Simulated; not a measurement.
# S4Ag2Al2, PBE: a self-consistent calculation at fixed positions

Program: an electronic-structure code (development build), plane waves with its own PAW datasets. The cell is a known structure type with other elements put in, at an estimated volume. It was generated, and needn't be a real material.

## Input

Lengths are in Å, energies in eV and positions fractional. Keys for the starting density, mixing and convergence are left out.

```yaml
crystal:
  lattice:
    - [0.0, 5.534213, 0.0]
    - [5.534213, 0.0, 0.0]
    - [2.767107, 2.767107, -5.314405]
  atoms:
    - { symbol: S, position: [0.375, 0.375, 0.75] }
    - { symbol: S, position: [0.625, 0.125, 0.25] }
    - { symbol: S, position: [0.875, 0.875, 0.75] }
    - { symbol: S, position: [0.125, 0.625, 0.25] }
    - { symbol: Ag, position: [0.0, 0.0, 0.0] }
    - { symbol: Ag, position: [0.75, 0.25, 0.5] }
    - { symbol: Al, position: [0.5, 0.5, 0.0] }
    - { symbol: Al, position: [0.25, 0.75, 0.5] }
kpoints:
  mp_grid: { grid: [4, 4, 4], shift: [0.0, 0.0, 0.5] }
magnetization:
  spin_polarized: false
scf:
  occupations: { method: fermi_dirac }
  lower_state_search: "off"
hamiltonian:
  pseudopotentials: { kind: paw }
  xc: pbe
basis:
  ecutwfc: 420
```

## Result

- Free energy: -19869.2370 eV per cell, -2483.6546 eV per atom (its zero depends on the PAW datasets)
- Energy extrapolated to zero smearing: -19869.2370 eV per cell
- Valence electrons: 68
- k-points at the start of the run: 11
- Spin: not polarised

Electrons near each atom are the smooth valence density's integral over a sphere (radii in Å: S 1.32, Ag 1.40, Al 1.40). The spheres may overlap, only waves up to 11 Å⁻¹ are summed, and the values aren't ionic charges.

| Atom | Electrons |
|---|---|
| S 1 | 5.55 |
| S 2 | 5.55 |
| S 3 | 5.55 |
| S 4 | 5.55 |
| Ag 5 | 18.39 |
| Ag 6 | 18.39 |
| Al 7 | 2.16 |
| Al 8 | 2.16 |

Long-wave Fourier components of the smooth valence density, as its integral over the cell times exp(-iG·r), in electrons:

| h k l | d, Å | Re | Im |
|---|---|---|---|
| 0 1 0 | 4.909 | 14.6 | -14.6 |
| 0 1 1 | 4.909 | 14.6 | 14.6 |
| 1 0 0 | 4.909 | 14.6 | 14.6 |
| 1 0 1 | 4.909 | 14.6 | -14.6 |
| 1 1 2 | 3.151 | 27.2 | -11.5 |
| 1 -1 1 | 3.151 | 27.2 | 11.5 |
| 1 -1 -1 | 3.151 | 27.2 | -11.5 |
| 1 1 0 | 3.151 | 27.2 | 11.5 |
| 0 1 2 | 2.984 | 12.2 | -12.2 |
| 1 0 2 | 2.984 | 12.2 | 12.2 |
| 0 1 -1 | 2.984 | 12.2 | 12.2 |
| 1 0 -1 | 2.984 | 12.2 | -12.2 |
| 0 2 1 | 2.767 | 15.3 | 0.00 |
| 2 0 1 | 2.767 | 15.3 | 0.00 |

This state isn't known to be the ground state.
